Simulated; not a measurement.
# Pt4In8, r2SCAN: a self-consistent calculation at fixed positions

Program: an electronic-structure code (development build), plane waves with its own PAW datasets. The cell is a slab in vacuum. It was generated, and needn't be a real material.

## Input

Lengths are in Å, energies in eV and positions fractional. Keys for the starting density, mixing and convergence are left out.

```yaml
crystal:
  lattice:
    - [4.406683, 0.0, 0.0]
    - [-0.324167, -6.57077, 0.0]
    - [0.0, 0.0, 23.90525105]
  atoms:
    - { symbol: Pt, position: [0.77544, 0.249005, 0.36268274] }
    - { symbol: Pt, position: [0.284757, 0.735712, 0.45204819] }
    - { symbol: Pt, position: [0.814224, 0.207127, 0.54360409] }
    - { symbol: Pt, position: [0.351721, 0.704499, 0.64442959] }
    - { symbol: In, position: [0.264625, 0.487229, 0.35557041] }
    - { symbol: In, position: [0.797452, 0.980807, 0.45017552] }
    - { symbol: In, position: [0.323363, 0.461102, 0.54530833] }
    - { symbol: In, position: [0.847648, 0.962148, 0.63772216] }
    - { symbol: In, position: [0.264192, 0.000479, 0.35832424] }
    - { symbol: In, position: [0.796331, 0.476706, 0.4523137] }
    - { symbol: In, position: [0.351695, 0.97006, 0.54807627] }
    - { symbol: In, position: [0.839972, 0.451788, 0.63812374] }
kpoints:
  mp_grid: { grid: [4, 3, 1], shift: [0.0, 0.5, 0.0] }
magnetization:
  spin_polarized: false
scf:
  occupations: { method: fermi_dirac, width: 0.0785 }
  lower_state_search: "off"
hamiltonian:
  pseudopotentials: { kind: paw }
  xc: r2scan
efield:
  axis: 3
  dipole_correction: true
  amplitude: -0.074
basis:
  ecutwfc: 500
```

## Result

- Free energy: -95044.8855 eV per cell, -7920.4071 eV per atom (its zero depends on the PAW datasets)
- Energy extrapolated to zero smearing: -95044.8468 eV per cell
- Valence electrons: 176
- k-points at the start of the run: 7
- Spin: not polarised

Electrons near each atom are the smooth valence density's integral over a sphere (radii in Å: Pt 1.40, In 1.40). The spheres may overlap, only waves up to 11 Å⁻¹ are summed, and the values aren't ionic charges.

| Atom | Electrons |
|---|---|
| Pt 1 | 17.10 |
| Pt 2 | 17.12 |
| Pt 3 | 17.22 |
| Pt 4 | 16.95 |
| In 5 | 11.45 |
| In 6 | 11.57 |
| In 7 | 11.49 |
| In 8 | 11.44 |
| In 9 | 11.43 |
| In 10 | 11.55 |
| In 11 | 11.57 |
| In 12 | 11.43 |

Long-wave Fourier components of the smooth valence density, as its integral over the cell times exp(-iG·r), in electrons:

| h k l | d, Å | Re | Im |
|---|---|---|---|
| 0 0 1 | 23.905 | -139 | -0.78 |
| 0 0 2 | 11.953 | 53.8 | 1.33 |
| 0 0 3 | 7.968 | 19.9 | -1.47 |
| 0 1 0 | 6.571 | -1.20 | -2.69 |
| 0 1 1 | 6.336 | -16.0 | 0.71 |
| 0 1 -1 | 6.336 | 15.1 | 4.25 |
| 0 0 4 | 5.976 | -40.8 | 1.12 |
| 0 1 2 | 5.758 | 17.0 | -0.48 |
| 0 1 -2 | 5.758 | -9.79 | -2.90 |
| 0 1 3 | 5.069 | 3.69 | 2.32 |
| 0 1 -3 | 5.069 | -14.0 | -1.75 |
| 0 0 5 | 4.781 | 13.5 | -0.35 |
| 0 1 4 | 4.421 | -33.3 | -4.98 |
| 0 1 -4 | 4.421 | 39.7 | 7.13 |

This state isn't known to be the ground state.
